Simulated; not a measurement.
# Zn2Ni2, PBE: a self-consistent calculation at fixed positions

Program: an electronic-structure code (development build), plane waves with its own PAW datasets. The cell is a slab in vacuum. It was generated, and needn't be a real material.

## Input

Lengths are in Å, energies in eV and positions fractional. Keys for the starting density, mixing and convergence are left out.

```yaml
crystal:
  lattice:
    - [3.897445, 0.0, 0.0]
    - [-0.026474, 4.008293, 0.0]
    - [0.0, 0.0, 16.890785]
  atoms:
    - { symbol: Zn, position: [0.372295, 0.836032, 0.123826] }
    - { symbol: Zn, position: [0.85878, 0.383139, 0.293413] }
    - { symbol: Ni, position: [0.873278, 0.895508, 0.037109] }
    - { symbol: Ni, position: [0.317208, 0.356246, 0.213493] }
kpoints:
  mp_grid: { grid: [5, 5, 1], shift: [0.0, 0.0, 0.0] }
magnetization:
  spin_polarized: false
scf:
  occupations: { method: fermi_dirac }
  lower_state_search: "off"
hamiltonian:
  pseudopotentials: { kind: paw }
  xc: pbe
basis:
  ecutwfc: 420
```

## Result

- Free energy: -18312.0796 eV per cell, -4578.0199 eV per atom (its zero depends on the PAW datasets)
- Energy extrapolated to zero smearing: -18311.9840 eV per cell
- Valence electrons: 60
- k-points at the start of the run: 13
- Spin: not polarised

Electrons near each atom are the smooth valence density's integral over a sphere (radii in Å: Zn 1.40, Ni 1.38). The spheres may overlap, only waves up to 11 Å⁻¹ are summed, and the values aren't ionic charges.

| Atom | Electrons |
|---|---|
| Zn 1 | 11.14 |
| Zn 2 | 11.04 |
| Ni 3 | 17.05 |
| Ni 4 | 17.35 |

Long-wave Fourier components of the smooth valence density, as its integral over the cell times exp(-iG·r), in electrons:

| h k l | d, Å | Re | Im |
|---|---|---|---|
| 0 0 1 | 16.891 | 26.6 | -41.2 |
| 0 0 2 | 8.445 | -9.64 | -21.0 |
| 0 0 3 | 5.630 | 2.47 | 1.69 |
| 0 0 4 | 4.223 | 13.3 | -9.25 |
| 0 1 0 | 4.008 | 0.39 | -0.86 |
| 0 1 1 | 3.900 | 5.03 | 23.4 |
| 0 1 -1 | 3.900 | 24.6 | 4.08 |
| 1 0 0 | 3.897 | 3.67 | -2.58 |
| 1 0 1 | 3.798 | -6.07 | 2.95 |
| 1 0 -1 | 3.798 | 11.1 | -1.90 |
| 0 1 2 | 3.621 | 34.6 | 14.2 |
| 0 1 -2 | 3.621 | 14.4 | 33.3 |
| 1 0 2 | 3.539 | -1.90 | 22.3 |
| 1 0 -2 | 3.539 | 20.7 | 7.79 |

This state isn't known to be the ground state.
